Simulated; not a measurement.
# Al3Y3Ge2Ni, PBE: a self-consistent calculation at fixed positions

Program: an electronic-structure code (development build), plane waves with its own PAW datasets. The cell is strained, with displaced atoms. It was generated, and needn't be a real material.

## Input

Lengths are in Å, energies in eV and positions fractional. Keys for the starting density, mixing and convergence are left out.

```yaml
crystal:
  lattice:
    - [6.998204, 0.000792, -0.01437]
    - [0.000792, 6.956058, 0.021043]
    - [-0.008597, 0.012588, 4.184989]
  atoms:
    - { symbol: Al, position: [0.230523, 0.975922, 0.515956] }
    - { symbol: Al, position: [0.778041, 0.769626, 0.485337] }
    - { symbol: Al, position: [0.980164, 0.217762, 0.490869] }
    - { symbol: "Y", position: [0.618178, 0.970138, 0.993138] }
    - { symbol: "Y", position: [0.389864, 0.396972, 0.012906] }
    - { symbol: "Y", position: [0.021742, 0.58046, 0.000536] }
    - { symbol: Ge, position: [0.334446, 0.662491, 0.520001] }
    - { symbol: Ge, position: [0.656094, 0.321763, 0.549541] }
    - { symbol: Ni, position: [0.016462, 0.993177, 0.029238] }
kpoints:
  mp_grid: { grid: [3, 3, 4], shift: [0.5, 0.0, 0.5] }
magnetization:
  spin_polarized: false
scf:
  occupations: { method: fermi_dirac }
  lower_state_search: "off"
hamiltonian:
  pseudopotentials: { kind: paw }
  xc: pbe
basis:
  ecutwfc: 420
```

## Result

- Free energy: -27588.6960 eV per cell, -3065.4107 eV per atom (its zero depends on the PAW datasets)
- Energy extrapolated to zero smearing: -27588.5920 eV per cell
- Valence electrons: 88
- k-points at the start of the run: 18
- Spin: not polarised

Electrons near each atom are the smooth valence density's integral over a sphere (radii in Å: Al 1.40, Y 1.40, Ge 1.40, Ni 1.38). The spheres may overlap, only waves up to 11 Å⁻¹ are summed, and the values aren't ionic charges.

| Atom | Electrons |
|---|---|
| Al 1 | 2.21 |
| Al 2 | 2.04 |
| Al 3 | 2.16 |
| Y 4 | 8.93 |
| Y 5 | 8.99 |
| Y 6 | 8.92 |
| Ge 7 | 13.09 |
| Ge 8 | 12.96 |
| Ni 9 | 17.52 |

Long-wave Fourier components of the smooth valence density, as its integral over the cell times exp(-iG·r), in electrons:

| h k l | d, Å | Re | Im |
|---|---|---|---|
| 1 0 0 | 6.998 | 1.32 | -2.78 |
| 0 1 0 | 6.956 | 1.17 | 1.16 |
| 1 1 0 | 4.934 | 28.1 | 15.1 |
| 1 -1 0 | 4.933 | 1.83 | 1.68 |
| 0 0 1 | 4.185 | 10.7 | 1.73 |
| 1 0 -1 | 3.598 | 23.2 | 3.64 |
| 0 1 1 | 3.595 | 20.4 | -3.01 |
| 1 0 1 | 3.585 | 18.8 | -6.53 |
| 0 1 -1 | 3.576 | 17.2 | 5.12 |
| 2 0 0 | 3.499 | 11.8 | -4.99 |
| 0 2 0 | 3.478 | 12.9 | 3.20 |
| 1 -1 -1 | 3.203 | 18.5 | 5.48 |
| 1 1 1 | 3.194 | -13.6 | 11.9 |
| 1 1 -1 | 3.189 | -13.0 | 8.94 |

This state isn't known to be the ground state.
